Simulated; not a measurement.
# Y2As2O8, PBE: a self-consistent calculation at fixed positions

Program: an electronic-structure code (development build), plane waves with its own PAW datasets. The cell matches entry 1010919 of the Crystallography Open Database, at 0.990 times its volume per atom.

## Input

Lengths are in Å, energies in eV and positions fractional. Keys for the starting density, mixing and convergence are left out.

```yaml
crystal:
  lattice:
    - [-3.433871, 3.433871, 3.124374]
    - [3.433871, -3.433871, 3.124374]
    - [3.433871, 3.433871, -3.124374]
  atoms:
    - { symbol: "Y", position: [0.0, 0.0, 0.0] }
    - { symbol: "Y", position: [0.75, 0.25, 0.5] }
    - { symbol: As, position: [0.5, 0.5, 0.0] }
    - { symbol: As, position: [0.25, 0.75, 0.5] }
    - { symbol: O, position: [0.477, 0.301, 0.176] }
    - { symbol: O, position: [0.051, 0.375, 0.324] }
    - { symbol: O, position: [0.125, 0.301, 0.824] }
    - { symbol: O, position: [0.051, 0.727, 0.676] }
    - { symbol: O, position: [0.273, 0.949, 0.324] }
    - { symbol: O, position: [0.699, 0.523, 0.824] }
    - { symbol: O, position: [0.625, 0.949, 0.676] }
    - { symbol: O, position: [0.699, 0.875, 0.176] }
kpoints:
  mp_grid: { grid: [4, 4, 4], shift: [0.5, 0.5, 0.5] }
magnetization:
  spin_polarized: false
scf:
  occupations: { method: fermi_dirac }
  lower_state_search: "off"
hamiltonian:
  pseudopotentials: { kind: paw }
  xc: pbe
basis:
  ecutwfc: 420
```

## Result

- Free energy: -21956.0551 eV per cell, -1829.6713 eV per atom (its zero depends on the PAW datasets)
- Energy extrapolated to zero smearing: -21956.0551 eV per cell
- Valence electrons: 100
- k-points at the start of the run: 11
- Spin: not polarised

Electrons near each atom are the smooth valence density's integral over a sphere (radii in Å: Y 1.40, As 1.40, O 0.95). The spheres may overlap, only waves up to 11 Å⁻¹ are summed, and the values aren't ionic charges.

| Atom | Electrons |
|---|---|
| Y 1 | 9.25 |
| Y 2 | 9.25 |
| As 3 | 16.22 |
| As 4 | 16.22 |
| O 5 | 5.81 |
| O 6 | 5.81 |
| O 7 | 5.81 |
| O 8 | 5.81 |
| O 9 | 5.81 |
| O 10 | 5.81 |
| O 11 | 5.81 |
| O 12 | 5.81 |

Long-wave Fourier components of the smooth valence density, as its integral over the cell times exp(-iG·r), in electrons:

| h k l | d, Å | Re | Im |
|---|---|---|---|
| 0 1 0 | 4.622 | -3.67 | 3.67 |
| 0 1 -1 | 4.622 | -3.67 | -3.67 |
| 1 0 0 | 4.622 | -3.67 | -3.67 |
| 1 0 -1 | 4.622 | -3.67 | 3.67 |
| 1 -1 -1 | 3.434 | 41.0 | 0.00 |
| 1 -1 1 | 3.434 | 41.0 | 0.00 |
| 0 1 1 | 2.756 | -12.5 | -12.5 |
| 0 1 -2 | 2.756 | -12.5 | 12.5 |
| 1 0 1 | 2.756 | -12.5 | 12.5 |
| 1 0 -2 | 2.756 | -12.5 | -12.5 |
| 1 -2 0 | 2.756 | -12.5 | 12.5 |
| 1 -2 1 | 2.756 | -12.5 | -12.5 |
| 2 -1 0 | 2.756 | -12.5 | 12.5 |
| 2 -1 -1 | 2.756 | -12.5 | -12.5 |

This state isn't known to be the ground state.
